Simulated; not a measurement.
# Cd2Ca2, PBE: a self-consistent calculation at fixed positions

Program: an electronic-structure code (development build), plane waves with its own PAW datasets. The cell is a known structure type with other elements put in, then strained and with its atoms displaced. It was generated, and needn't be a real material.

## Input

Lengths are in Å, energies in eV and positions fractional. Keys for the starting density, mixing and convergence are left out.

```yaml
crystal:
  lattice:
    - [4.285507, -0.000463, -0.009288]
    - [2.143405, -5.999032, 0.01985]
    - [0.010586, 0.019843, -4.859466]
  atoms:
    - { symbol: Cd, position: [0.434234, 0.123809, 0.976377] }
    - { symbol: Cd, position: [0.576211, 0.837681, 0.475548] }
    - { symbol: Ca, position: [0.124687, 0.681559, 0.042596] }
    - { symbol: Ca, position: [0.800583, 0.339973, 0.499777] }
kpoints:
  mp_grid: { grid: [5, 3, 4], shift: [0.0, 0.0, 0.5] }
magnetization:
  spin_polarized: false
scf:
  occupations: { method: gaussian, width: 0.1618 }
  lower_state_search: "off"
hamiltonian:
  pseudopotentials: { kind: paw }
  xc: pbe
basis:
  ecutwfc: 420
```

## Result

- Free energy: -20143.5390 eV per cell, -5035.8847 eV per atom (its zero depends on the PAW datasets)
- Energy extrapolated to zero smearing: -20143.5086 eV per cell
- Valence electrons: 60
- k-points at the start of the run: 30
- Spin: not polarised

Electrons near each atom are the smooth valence density's integral over a sphere (radii in Å: Cd 1.40, Ca 1.40). The spheres may overlap, only waves up to 11 Å⁻¹ are summed, and the values aren't ionic charges.

| Atom | Electrons |
|---|---|
| Cd 1 | 18.73 |
| Cd 2 | 18.78 |
| Ca 3 | 8.37 |
| Ca 4 | 8.35 |

Long-wave Fourier components of the smooth valence density, as its integral over the cell times exp(-iG·r), in electrons:

| h k l | d, Å | Re | Im |
|---|---|---|---|
| 0 1 0 | 5.999 | 14.2 | 3.25 |
| 0 0 1 | 4.859 | -0.25 | -2.11 |
| 1 1 0 | 4.036 | -21.7 | -1.37 |
| 1 0 0 | 4.035 | -21.6 | 2.63 |
| 0 1 -1 | 3.791 | -1.44 | -13.5 |
| 0 1 1 | 3.761 | 8.94 | -11.2 |
| 1 0 1 | 3.115 | 2.47 | -22.1 |
| 1 1 1 | 3.107 | -3.21 | 20.8 |
| 1 1 -1 | 3.103 | -2.34 | 22.0 |
| 1 0 -1 | 3.094 | 0.94 | -19.9 |
| 0 2 0 | 2.999 | -12.0 | -0.68 |
| 1 2 0 | 2.924 | -16.4 | -2.26 |
| 1 -1 0 | 2.923 | -16.2 | -2.34 |
| 0 2 -1 | 2.562 | 2.10 | -31.8 |

This state isn't known to be the ground state.
